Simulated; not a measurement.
# CuLiK2F6, PBE +U: a self-consistent calculation at fixed positions

Program: an electronic-structure code (development build), plane waves with its own PAW datasets. The cell is a known structure type with other elements put in, at an estimated volume. It was generated, and needn't be a real material.

## Input

Lengths are in Å, energies in eV and positions fractional. Keys for the starting density, mixing and convergence are left out.

```yaml
crystal:
  lattice:
    - [0.0, 3.90922316, 3.90922316]
    - [3.90922316, 0.0, 3.90922316]
    - [3.90922316, 3.90922316, 0.0]
  atoms:
    - { symbol: Cu, position: [0.0, 0.0, 0.0], spin: 1.0 }
    - { symbol: Li, position: [0.5, 0.5, 0.5] }
    - { symbol: K, position: [0.25, 0.25, 0.25] }
    - { symbol: K, position: [0.75, 0.75, 0.75] }
    - { symbol: F, position: [0.762200432, 0.237799568, 0.237799568] }
    - { symbol: F, position: [0.237799568, 0.762200432, 0.762200432] }
    - { symbol: F, position: [0.237799568, 0.762200432, 0.237799568] }
    - { symbol: F, position: [0.762200432, 0.237799568, 0.762200432] }
    - { symbol: F, position: [0.237799568, 0.237799568, 0.762200432] }
    - { symbol: F, position: [0.762200432, 0.762200432, 0.237799568] }
kpoints:
  mp_grid: { grid: [4, 4, 4], shift: [0.0, 0.0, 0.0] }
magnetization:
  spin_polarized: true
scf:
  occupations: { method: gaussian, width: 0.0138 }
hamiltonian:
  pseudopotentials: { kind: paw }
  xc: pbe
  hubbard:
    sites: [{ species: Cu, l: d, u_eff: 6.36 }]
    projectors: all-electron-ortho-atomic
basis:
  ecutwfc: 420
```

## Result

- Free energy: -14760.2892 eV per cell, -1476.0289 eV per atom (its zero depends on the PAW datasets)
- Energy extrapolated to zero smearing: -14760.2892 eV per cell
- Valence electrons: 82
- k-points at the start of the run: 8
- Spin: collinear
- Total spin moment of the cell: about 2.0 μB

Electrons near each atom are the smooth valence density's integral over a sphere (radii in Å: Cu 1.40, Li 1.40, K 1.40, F 0.96). The spheres may overlap, only waves up to 11 Å⁻¹ are summed, and the values aren't ionic charges. The spin moments are the program's own, from other spheres that don't overlap.

| Atom | Electrons | Spin moment, μB |
|---|---|---|
| Cu 1 | 20.07 | 1.14 |
| Li 2 | 3.26 | 0.01 |
| K 3 | 7.88 | 0.00 |
| K 4 | 7.88 | 0.00 |
| F 5 | 6.72 | 0.13 |
| F 6 | 6.72 | 0.13 |
| F 7 | 6.72 | 0.13 |
| F 8 | 6.72 | 0.13 |
| F 9 | 6.72 | 0.13 |
| F 10 | 6.72 | 0.13 |

Eigenvalues of the Hubbard occupation matrices (spin up; spin down):

- Cu 1 3d: 0.99 0.99 0.99 0.99 0.99; 0.46 0.46 1.00 1.00 1.00

Long-wave Fourier components of the smooth valence density, as its integral over the cell times exp(-iG·r), in electrons:

| h k l | d, Å | Re | Im |
|---|---|---|---|
| 0 0 1 | 4.514 | 17.0 | 0.00 |
| 0 1 0 | 4.514 | 17.0 | 0.00 |
| 1 0 0 | 4.514 | 17.0 | 0.00 |
| 1 1 1 | 4.514 | 17.0 | 0.00 |
| 0 1 1 | 3.909 | 17.8 | 0.00 |
| 1 0 1 | 3.909 | 17.8 | 0.00 |
| 1 1 0 | 3.909 | 17.8 | 0.00 |
| 0 1 -1 | 2.764 | 14.5 | 0.00 |
| 1 0 -1 | 2.764 | 14.5 | 0.00 |
| 1 1 2 | 2.764 | 14.5 | 0.00 |
| 1 2 1 | 2.764 | 14.5 | 0.00 |
| 1 -1 0 | 2.764 | 14.5 | 0.00 |
| 2 1 1 | 2.764 | 14.5 | 0.00 |
| 0 1 2 | 2.357 | 10.3 | 0.00 |

This state isn't known to be the ground state.
